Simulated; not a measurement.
# Pt3BLa, r2SCAN: a self-consistent calculation at fixed positions

Program: an electronic-structure code (development build), plane waves with its own PAW datasets. The cell is a known structure type with other elements put in, at an estimated volume. It was generated, and needn't be a real material.

## Input

Lengths are in Å, energies in eV and positions fractional. Keys for the starting density, mixing and convergence are left out.

```yaml
crystal:
  lattice:
    - [4.020134, 0.0, 0.0]
    - [0.0, 4.020134, 0.0]
    - [0.0, 0.0, 5.095501]
  atoms:
    - { symbol: Pt, position: [0.5, 0.5, 0.1201] }
    - { symbol: B, position: [0.5, 0.5, 0.68] }
    - { symbol: Pt, position: [0.0, 0.5, 0.5209] }
    - { symbol: Pt, position: [0.5, 0.0, 0.5209] }
    - { symbol: La, position: [0.0, 0.0, 0.0] }
kpoints:
  mp_grid: { grid: [5, 5, 4], shift: [0.5, 0.5, 0.0] }
magnetization:
  spin_polarized: false
scf:
  occupations: { method: fermi_dirac }
  lower_state_search: "off"
hamiltonian:
  pseudopotentials: { kind: paw }
  xc: r2scan
basis:
  ecutwfc: 500
```

## Result

- Free energy: -44036.3795 eV per cell, -8807.2759 eV per atom (its zero depends on the PAW datasets)
- Energy extrapolated to zero smearing: -44036.3643 eV per cell
- Valence electrons: 68
- k-points at the start of the run: 18
- Spin: not polarised

Electrons near each atom are the smooth valence density's integral over a sphere (radii in Å: Pt 1.40, B 1.15, La 1.40). The spheres may overlap, only waves up to 11 Å⁻¹ are summed, and the values aren't ionic charges.

| Atom | Electrons |
|---|---|
| Pt 1 | 17.24 |
| B 2 | 3.08 |
| Pt 3 | 17.21 |
| Pt 4 | 17.21 |
| La 5 | 8.31 |

Long-wave Fourier components of the smooth valence density, as the integral over the cell of the density times exp(-iG·r), in electrons:

| h k l | d, Å | Re | Im |
|---|---|---|---|
| 0 0 1 | 5.096 | -12.2 | -4.24 |
| 0 1 0 | 4.020 | -9.38 | 0.00 |
| 1 0 0 | 4.020 | -9.38 | 0.00 |
| 0 1 1 | 3.156 | -3.48 | 6.45 |
| 0 1 -1 | 3.156 | -3.48 | -6.45 |
| 1 0 1 | 3.156 | -3.48 | 6.45 |
| 1 0 -1 | 3.156 | -3.48 | -6.45 |
| 1 1 0 | 2.843 | -5.45 | 0.00 |
| 1 -1 0 | 2.843 | -5.45 | 0.00 |
| 0 0 2 | 2.548 | 20.5 | -14.7 |
| 1 1 1 | 2.482 | 26.3 | -7.54 |
| 1 1 -1 | 2.482 | 26.3 | 7.54 |
| 1 -1 1 | 2.482 | 26.3 | -7.54 |
| 1 -1 -1 | 2.482 | 26.3 | 7.54 |

This state isn't known to be the ground state.
